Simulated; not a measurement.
# Cu3AgO4, PBE: a self-consistent calculation at fixed positions

Program: an electronic-structure code (development build), plane waves with its own PAW datasets. The cell is a crystal's, with a point defect. It was generated, and needn't be a real material.

## Input

Lengths are in Å, energies in eV and positions fractional. Keys for the starting density, mixing and convergence are left out.

```yaml
crystal:
  lattice:
    - [2.235962, 5.305331, -0.108782]
    - [2.368964, -1.82914, -0.055764]
    - [-1.303031, -1.715472, -5.081215]
  atoms:
    - { symbol: Cu, position: [0.267902, 0.299582, 0.995868] }
    - { symbol: Cu, position: [0.75323, 0.761186, 0.996255] }
    - { symbol: Cu, position: [0.747624, 0.24596, 0.489716] }
    - { symbol: Ag, position: [0.248198, 0.71722, 0.491635] }
    - { symbol: O, position: [0.083172, 0.668994, 0.738263] }
    - { symbol: O, position: [0.58254, 0.162863, 0.746855] }
    - { symbol: O, position: [0.422875, 0.858634, 0.250013] }
    - { symbol: O, position: [0.921439, 0.346002, 0.252058] }
kpoints:
  mp_grid: { grid: [4, 6, 4], shift: [0.0, 0.0, 0.0] }
magnetization:
  spin_polarized: false
scf:
  occupations: { method: methfessel_paxton, width: 0.125 }
  lower_state_search: "off"
hamiltonian:
  pseudopotentials: { kind: paw }
  xc: pbe
total_charge: 2
basis:
  ecutwfc: 420
```

## Result

- Free energy: -29752.4421 eV per cell, -3719.0553 eV per atom (its zero depends on the PAW datasets)
- Energy extrapolated to zero smearing: -29752.4414 eV per cell
- Valence electrons: 98
- k-points at the start of the run: 52
- Spin: not polarised

Electrons near each atom are the smooth valence density's integral over a sphere (radii in Å: Cu 1.40, Ag 1.40, O 0.95). The spheres may overlap, only waves up to 11 Å⁻¹ are summed, and the values aren't ionic charges.

| Atom | Electrons |
|---|---|
| Cu 1 | 18.47 |
| Cu 2 | 18.47 |
| Cu 3 | 18.85 |
| Ag 4 | 18.62 |
| O 5 | 5.54 |
| O 6 | 5.51 |
| O 7 | 5.56 |
| O 8 | 5.56 |

Long-wave Fourier components of the smooth valence density, as its integral over the cell times exp(-iG·r), in electrons:

| h k l | d, Å | Re | Im |
|---|---|---|---|
| 1 0 0 | 5.177 | -1.67 | 0.98 |
| 0 0 1 | 5.131 | 0.36 | -1.11 |
| 1 0 -1 | 4.583 | -2.11 | -0.78 |
| 1 0 1 | 3.116 | -1.19 | -1.65 |
| 0 1 0 | 2.885 | -5.05 | -1.79 |
| 1 -1 0 | 2.865 | -12.8 | 5.34 |
| 2 0 -1 | 2.754 | -15.8 | 4.22 |
| 1 0 -2 | 2.733 | -0.52 | 2.50 |
| 1 -1 -1 | 2.645 | 44.3 | -1.20 |
| 0 1 -1 | 2.605 | -0.62 | 3.14 |
| 2 0 0 | 2.589 | -42.6 | 2.63 |
| 0 0 2 | 2.566 | 35.3 | 3.58 |
| 0 1 1 | 2.433 | -1.67 | 3.05 |
| 1 -1 1 | 2.379 | 54.9 | 3.51 |

This state isn't known to be the ground state.
